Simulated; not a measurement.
# Y2O2Nb2, a composed functional: a self-consistent calculation at fixed positions

Program: an electronic-structure code (development build), plane waves with its own PAW datasets. The cell is a known structure type with other elements put in, at an estimated volume. It was generated, and needn't be a real material.

## Input

Lengths are in Å, energies in eV and positions fractional. Keys for the starting density, mixing and convergence are left out.

```yaml
crystal:
  lattice:
    - [3.688021, 0.0, 0.0]
    - [0.0, 3.688021, 0.0]
    - [0.0, 0.0, 6.233634]
  atoms:
    - { symbol: "Y", position: [0.0, 0.5, 0.18] }
    - { symbol: "Y", position: [0.5, 0.0, 0.82] }
    - { symbol: O, position: [0.0, 0.0, 0.0] }
    - { symbol: O, position: [0.5, 0.5, 0.0] }
    - { symbol: Nb, position: [0.0, 0.5, 0.64], spin: 1.0 }
    - { symbol: Nb, position: [0.5, 0.0, 0.36], spin: 1.0 }
kpoints:
  mp_grid: { grid: [5, 5, 3], shift: [0, 0, 0] }
magnetization:
  spin_polarized: true
scf:
  occupations: { method: gaussian, width: 0.1306 }
hamiltonian:
  pseudopotentials: { kind: paw }
  xc:
    exchange: pbe
    correlation: pbe
    exx: [{ coeff: 0.181, omega: 0.969 }, { coeff: 0.076 }]
basis:
  ecutwfc: 420
```

## Result

- Free energy: -17940.3589 eV per cell, -2990.0598 eV per atom (its zero depends on the PAW datasets)
- Energy extrapolated to zero smearing: -17940.3513 eV per cell
- Valence electrons: 60
- k-points at the start of the run: 12
- Spin: collinear, with every site's spin moment under 0.01 μB

Electrons near each atom are the smooth valence density's integral over a sphere (radii in Å: Y 1.40, O 0.95, Nb 1.40). The spheres may overlap, only waves up to 11 Å⁻¹ are summed, and the values aren't ionic charges.

| Atom | Electrons |
|---|---|
| Y 1 | 9.63 |
| Y 2 | 9.63 |
| O 3 | 5.83 |
| O 4 | 5.83 |
| Nb 5 | 11.46 |
| Nb 6 | 11.46 |

Long-wave Fourier components of the smooth valence density, as its integral over the cell times exp(-iG·r), in electrons:

| h k l | d, Å | Re | Im |
|---|---|---|---|
| 0 0 1 | 6.234 | 4.64 | 0.00 |
| 0 1 1 | 3.174 | 0.00 | -0.71 |
| 0 1 -1 | 3.174 | 0.00 | 0.71 |
| 1 0 1 | 3.174 | 0.00 | 0.71 |
| 1 0 -1 | 3.174 | 0.00 | -0.71 |
| 0 0 2 | 3.117 | -0.03 | 0.00 |
| 1 1 0 | 2.608 | -12.2 | 0.00 |
| 1 -1 0 | 2.608 | -12.2 | 0.00 |
| 1 1 1 | 2.406 | 10.7 | 0.00 |
| 1 1 -1 | 2.406 | 10.7 | 0.00 |
| 1 -1 1 | 2.406 | 10.7 | 0.00 |
| 1 -1 -1 | 2.406 | 10.7 | 0.00 |
| 0 1 2 | 2.381 | 0.00 | 15.9 |
| 0 1 -2 | 2.381 | 0.00 | -15.9 |

This state isn't known to be the ground state.
